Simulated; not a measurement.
# Re16, r2SCAN +U: a self-consistent calculation at fixed positions

Program: an electronic-structure code (development build), plane waves with its own PAW datasets. The cell is a slab in vacuum. It was generated, and needn't be a real material.

## Input

Lengths are in Å, energies in eV and positions fractional. Keys for the starting density, mixing and convergence are left out.

```yaml
crystal:
  lattice:
    - [2.496074, 0.0, 0.0]
    - [-1.147096, 4.805926, 0.0]
    - [0.0, 0.0, 27.464345]
  atoms:
    - { symbol: Re, position: [0.410813, 0.364469, 0.042933] }
    - { symbol: Re, position: [0.008119, 0.575799, 0.114148] }
    - { symbol: Re, position: [0.631309, 0.802658, 0.184696] }
    - { symbol: Re, position: [0.197029, 0.987252, 0.257385] }
    - { symbol: Re, position: [0.809498, 0.188282, 0.331064] }
    - { symbol: Re, position: [0.372145, 0.389457, 0.39967] }
    - { symbol: Re, position: [0.973576, 0.598378, 0.472633] }
    - { symbol: Re, position: [0.499432, 0.80541, 0.544558] }
    - { symbol: Re, position: [0.153276, 0.836144, 0.029578] }
    - { symbol: Re, position: [0.735302, 0.049211, 0.103098] }
    - { symbol: Re, position: [0.34656, 0.233329, 0.174116] }
    - { symbol: Re, position: [0.888447, 0.440406, 0.242238] }
    - { symbol: Re, position: [0.48891, 0.640008, 0.317169] }
    - { symbol: Re, position: [0.130154, 0.874258, 0.393236] }
    - { symbol: Re, position: [0.672247, 0.058091, 0.46419] }
    - { symbol: Re, position: [0.239276, 0.251787, 0.534508] }
kpoints:
  mp_grid: { grid: [7, 4, 1], shift: [0.0, 0.0, 0.0] }
magnetization:
  spin_polarized: false
scf:
  occupations: { method: fermi_dirac }
  lower_state_search: "off"
hamiltonian:
  pseudopotentials: { kind: paw }
  xc: r2scan
  hubbard:
    projectors: all-electron-ortho-atomic
    sites: [{ species: Re, l: d, u_eff: 0.92 }]
basis:
  ecutwfc: 500
```

## Result

- Free energy: -174054.4608 eV per cell, -10878.4038 eV per atom (its zero depends on the PAW datasets)
- Energy extrapolated to zero smearing: -174054.2782 eV per cell
- Valence electrons: 240
- k-points at the start of the run: 15
- Spin: not polarised

Electrons near each atom are the smooth valence density's integral over a sphere (radii in Å: Re 1.40). The spheres may overlap, only waves up to 11 Å⁻¹ are summed, and the values aren't ionic charges.

| Atom | Electrons |
|---|---|
| Re 1 | 14.48 |
| Re 2 | 14.88 |
| Re 3 | 15.10 |
| Re 4 | 14.93 |
| Re 5 | 15.00 |
| Re 6 | 14.98 |
| Re 7 | 14.91 |
| Re 8 | 14.43 |
| Re 9 | 14.24 |
| Re 10 | 15.02 |
| Re 11 | 15.25 |
| Re 12 | 14.92 |
| Re 13 | 14.77 |
| Re 14 | 14.95 |
| Re 15 | 15.10 |
| Re 16 | 14.52 |

Eigenvalues of the Hubbard occupation matrices (for one spin):

- Re 1 5d: 0.53 0.56 0.62 0.64 0.67
- Re 2 5d: 0.58 0.59 0.61 0.63 0.63
- Re 3 5d: 0.58 0.59 0.62 0.63 0.64
- Re 4 5d: 0.58 0.60 0.62 0.63 0.63
- Re 5 5d: 0.57 0.61 0.62 0.63 0.64
- Re 6 5d: 0.56 0.60 0.62 0.63 0.64
- Re 7 5d: 0.57 0.60 0.61 0.62 0.64
- Re 8 5d: 0.54 0.59 0.60 0.62 0.66
- Re 9 5d: 0.53 0.58 0.58 0.63 0.68
- Re 10 5d: 0.58 0.60 0.60 0.62 0.63
- Re 11 5d: 0.57 0.61 0.62 0.63 0.65
- Re 12 5d: 0.57 0.59 0.62 0.63 0.64
- Re 13 5d: 0.57 0.60 0.62 0.62 0.64
- Re 14 5d: 0.58 0.61 0.62 0.62 0.63
- Re 15 5d: 0.58 0.61 0.61 0.62 0.64
- Re 16 5d: 0.55 0.58 0.60 0.64 0.65

Long-wave Fourier components of the smooth valence density, as its integral over the cell times exp(-iG·r), in electrons:

| h k l | d, Å | Re | Im |
|---|---|---|---|
| 0 0 1 | 27.464 | -30.2 | -125 |
| 0 0 2 | 13.732 | 27.4 | -15.0 |
| 0 0 3 | 9.155 | -24.2 | -25.8 |
| 0 0 4 | 6.866 | 15.2 | -19.8 |
| 0 0 5 | 5.493 | -8.27 | -2.91 |
| 0 1 0 | 4.806 | 6.38 | -0.07 |
| 0 1 1 | 4.734 | -6.13 | -0.18 |
| 0 1 -1 | 4.734 | 0.66 | 1.68 |
| 0 0 6 | 4.577 | 4.01 | -23.5 |
| 0 1 2 | 4.536 | 3.41 | 1.44 |
| 0 1 -2 | 4.536 | 1.32 | 7.68 |
| 0 1 3 | 4.255 | -5.46 | 3.35 |
| 0 1 -3 | 4.255 | -4.03 | -1.75 |
| 0 1 4 | 3.937 | 0.72 | 4.04 |

This state isn't known to be the ground state.
